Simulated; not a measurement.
# FeP8W2, r2SCAN: a self-consistent calculation at fixed positions

Program: an electronic-structure code (development build), plane waves with its own PAW datasets. The cell is a known structure type with other elements put in, then strained and with its atoms displaced. It was generated, and needn't be a real material.

## Input

Lengths are in Å, energies in eV and positions fractional. Keys for the starting density, mixing and convergence are left out.

```yaml
crystal:
  lattice:
    - [4.053321, -0.024013, 0.014973]
    - [-0.024013, 4.147616, -0.13518]
    - [0.03921, -0.353997, 10.719459]
  atoms:
    - { symbol: Fe, position: [0.99546, 1.6e-05, 0.003561] }
    - { symbol: P, position: [0.982473, 0.503333, 0.11292] }
    - { symbol: P, position: [0.500971, 0.009605, 0.113371] }
    - { symbol: P, position: [0.024289, 0.488157, 0.892333] }
    - { symbol: P, position: [0.478047, 0.004832, 0.894647] }
    - { symbol: P, position: [0.492396, 0.5007, 0.283267] }
    - { symbol: P, position: [0.508112, 0.500974, 0.723661] }
    - { symbol: W, position: [0.997679, 0.993508, 0.317845] }
    - { symbol: W, position: [0.999243, 0.015792, 0.675946] }
    - { symbol: P, position: [0.019927, 0.49615, 0.499177] }
    - { symbol: P, position: [0.500494, 0.999677, 0.500927] }
kpoints:
  mp_grid: { grid: [5, 4, 2], shift: [0.0, 0.5, 0.5] }
magnetization:
  spin_polarized: false
scf:
  occupations: { method: fermi_dirac }
  lower_state_search: "off"
hamiltonian:
  pseudopotentials: { kind: paw }
  xc: r2scan
basis:
  ecutwfc: 500
```

## Result

- Free energy: -31342.8379 eV per cell, -2849.3489 eV per atom (its zero depends on the PAW datasets)
- Energy extrapolated to zero smearing: -31342.6429 eV per cell
- Valence electrons: 84
- k-points at the start of the run: 20
- Spin: not polarised

Electrons near each atom are the smooth valence density's integral over a sphere (radii in Å: Fe 1.40, P 1.39, W 1.40). The spheres may overlap, only waves up to 11 Å⁻¹ are summed, and the values aren't ionic charges.

| Atom | Electrons |
|---|---|
| Fe 1 | 16.48 |
| P 2 | 4.58 |
| P 3 | 4.63 |
| P 4 | 4.56 |
| P 5 | 4.62 |
| P 6 | 4.29 |
| P 7 | 4.27 |
| W 8 | 12.04 |
| W 9 | 12.04 |
| P 10 | 4.28 |
| P 11 | 4.32 |

Long-wave Fourier components of the smooth valence density, as its integral over the cell times exp(-iG·r), in electrons:

| h k l | d, Å | Re | Im |
|---|---|---|---|
| 0 0 1 | 10.702 | 7.38 | -0.82 |
| 0 0 2 | 5.351 | 3.46 | -1.01 |
| 0 1 0 | 4.141 | 26.9 | -1.03 |
| 1 0 0 | 4.053 | 26.6 | -0.25 |
| 0 1 -1 | 3.950 | 4.76 | 0.53 |
| 1 0 1 | 3.799 | 6.44 | -0.21 |
| 1 0 -1 | 3.782 | 5.46 | 0.71 |
| 0 1 1 | 3.779 | 7.28 | -0.48 |
| 0 0 3 | 3.567 | 22.6 | 0.32 |
| 0 1 -2 | 3.384 | 6.87 | 1.30 |
| 1 0 2 | 3.241 | 6.63 | -1.14 |
| 1 0 -2 | 3.220 | 4.96 | 0.92 |
| 0 1 2 | 3.176 | 5.19 | -0.97 |
| 1 -1 0 | 2.913 | 18.9 | 0.94 |

This state isn't known to be the ground state.
